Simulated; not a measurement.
# C2FeN2Se2, LDA with spin-orbit coupling: a self-consistent calculation at fixed positions

Program: an electronic-structure code (development build), plane waves with its own PAW datasets. The cell is a known structure type with other elements put in, at an estimated volume. It was generated, and needn't be a real material.

## Input

Lengths are in Å, energies in eV and positions fractional. Keys for the starting density, mixing and convergence are left out.

```yaml
crystal:
  lattice:
    - [0.0, 4.03565772, 0.0]
    - [5.4304657, -2.01782886, 0.0]
    - [0.59124108, 0.0, -6.39764643]
  atoms:
    - { symbol: C, position: [0.2597, 0.5194, 0.7739] }
    - { symbol: C, position: [0.7403, 0.4806, 0.2261] }
    - { symbol: Fe, position: [0.0, 0.0, 0.0], spin: 4, spin_axis: [0.0, 1.0, 0.0] }
    - { symbol: "N", position: [0.358, 0.716, 0.8362] }
    - { symbol: "N", position: [0.642, 0.284, 0.1638] }
    - { symbol: Se, position: [0.1269, 0.2538, 0.6778] }
    - { symbol: Se, position: [0.8731, 0.7462, 0.3222] }
kpoints:
  mp_grid: { grid: [5, 4, 3], shift: [0.5, 0.5, 0.5] }
magnetization:
  noncollinear: true
  spin_orbit: true
scf:
  occupations: { method: fermi_dirac }
hamiltonian:
  pseudopotentials: { kind: paw_fr }
  xc: lda
basis:
  ecutwfc: 420
```

## Result

- Free energy: -16414.2520 eV per cell, -2344.8931 eV per atom (its zero depends on the PAW datasets)
- Energy extrapolated to zero smearing: -16414.1797 eV per cell
- Valence electrons: 66
- k-points at the start of the run: 30
- Spin: spinor wavefunctions
- Total spin moment of the cell: about (3.7, 0.1, 1.6) μB

Electrons near each atom are the smooth valence density's integral over a sphere (radii in Å: C 1.06, Fe 1.40, N 1.02, Se 1.40). The spheres may overlap, only waves up to 11 Å⁻¹ are summed, and the values aren't ionic charges. The spin moments are the program's own, under a smooth weight round each atom that overlaps its neighbours', so an atom can show some of a neighbour's spin and they needn't add up to the total.

| Atom | Electrons | Spin moment (x, y, z), μB |
|---|---|---|
| C 1 | 5.00 | 0.04, 0.00, 0.02 |
| C 2 | 5.00 | 0.04, 0.00, 0.02 |
| Fe 3 | 15.01 | 2.96, 0.04, 1.28 |
| N 4 | 5.23 | 0.09, 0.00, 0.04 |
| N 5 | 5.23 | 0.09, 0.00, 0.04 |
| Se 6 | 15.64 | 0.07, 0.00, 0.03 |
| Se 7 | 15.64 | 0.07, 0.00, 0.03 |

Long-wave Fourier components of the smooth valence density, as its integral over the cell times exp(-iG·r), in electrons:

| h k l | d, Å | Re | Im |
|---|---|---|---|
| 0 0 1 | 6.398 | 7.65 | 0.00 |
| 0 1 0 | 5.407 | 4.99 | 0.00 |
| 0 1 1 | 4.331 | 27.5 | 0.00 |
| 0 1 -1 | 3.954 | -3.91 | 0.00 |
| 1 0 0 | 3.781 | 24.4 | 0.00 |
| 1 -1 0 | 3.781 | 24.4 | 0.00 |
| 1 0 1 | 3.302 | 26.9 | 0.00 |
| 1 -1 -1 | 3.302 | 26.9 | 0.00 |
| 1 0 -1 | 3.210 | -21.5 | 0.00 |
| 1 -1 1 | 3.210 | -21.5 | 0.00 |
| 0 0 2 | 3.199 | -10.2 | 0.00 |
| 0 1 2 | 2.871 | -6.39 | 0.00 |
| 0 2 0 | 2.704 | -11.5 | 0.00 |
| 1 1 0 | 2.688 | 1.94 | 0.00 |

This state isn't known to be the ground state.
